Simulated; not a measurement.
# K2P2O6, PBE: a self-consistent calculation at fixed positions

Program: an electronic-structure code (development build), plane waves with its own PAW datasets. The cell is a known structure type with other elements put in, at an estimated volume. It was generated, and needn't be a real material.

## Input

Lengths are in Å, energies in eV and positions fractional. Keys for the starting density, mixing and convergence are left out.

```yaml
crystal:
  lattice:
    - [2.015499, -4.710448, 0.0]
    - [2.015499, -1.924028, -4.299589]
    - [4.496685, 4.710448, 0.0]
  atoms:
    - { symbol: K, position: [0.712, 0.644, 0.068] }
    - { symbol: K, position: [0.288, 0.356, 0.932] }
    - { symbol: P, position: [0.322, 0.839, 0.483] }
    - { symbol: P, position: [0.678, 0.161, 0.517] }
    - { symbol: O, position: [0.75, 0.77, 0.66] }
    - { symbol: O, position: [0.14, 0.09, 0.66] }
    - { symbol: O, position: [0.43, 0.48, 0.66] }
    - { symbol: O, position: [0.25, 0.23, 0.34] }
    - { symbol: O, position: [0.86, 0.91, 0.34] }
    - { symbol: O, position: [0.57, 0.52, 0.34] }
kpoints:
  mp_grid: { grid: [5, 4, 3], shift: [0.0, 0.0, 0.0] }
magnetization:
  spin_polarized: false
scf:
  occupations: { method: fermi_dirac, width: 0.0511 }
  lower_state_search: "off"
hamiltonian:
  pseudopotentials: { kind: paw }
  xc: pbe
basis:
  ecutwfc: 420
```

## Result

- Free energy: -7989.2589 eV per cell, -798.9259 eV per atom (its zero depends on the PAW datasets)
- Energy extrapolated to zero smearing: -7989.2589 eV per cell
- Valence electrons: 64
- k-points at the start of the run: 31
- Spin: not polarised

Electrons near each atom are the smooth valence density's integral over a sphere (radii in Å: K 1.40, P 1.39, O 0.95). The spheres may overlap, only waves up to 11 Å⁻¹ are summed, and the values aren't ionic charges.

| Atom | Electrons |
|---|---|
| K 1 | 8.03 |
| K 2 | 8.03 |
| P 3 | 5.46 |
| P 4 | 5.46 |
| O 5 | 5.62 |
| O 6 | 5.62 |
| O 7 | 5.62 |
| O 8 | 5.62 |
| O 9 | 5.62 |
| O 10 | 5.62 |

Long-wave Fourier components of the smooth valence density, as the integral over the cell of the density times exp(-iG·r), in electrons:

| h k l | d, Å | Re | Im |
|---|---|---|---|
| 0 0 1 | 5.802 | -11.6 | 0.00 |
| 0 1 0 | 4.300 | -5.62 | 0.00 |
| 1 0 -1 | 4.300 | -5.62 | 0.00 |
| 1 1 0 | 4.300 | -5.62 | 0.00 |
| 0 1 1 | 3.953 | -7.78 | 0.00 |
| 1 1 -1 | 3.953 | -7.78 | 0.00 |
| 1 0 0 | 3.953 | -7.78 | 0.00 |
| 0 1 -1 | 3.107 | -8.49 | 0.00 |
| 1 0 -2 | 3.107 | -8.49 | 0.00 |
| 1 1 1 | 3.107 | -8.49 | 0.00 |
| 0 0 2 | 2.901 | -2.11 | 0.00 |
| 0 1 2 | 2.739 | 4.93 | 0.00 |
| 1 1 -2 | 2.739 | 4.93 | 0.00 |
| 1 0 1 | 2.739 | 4.93 | 0.00 |

This state isn't known to be the ground state.
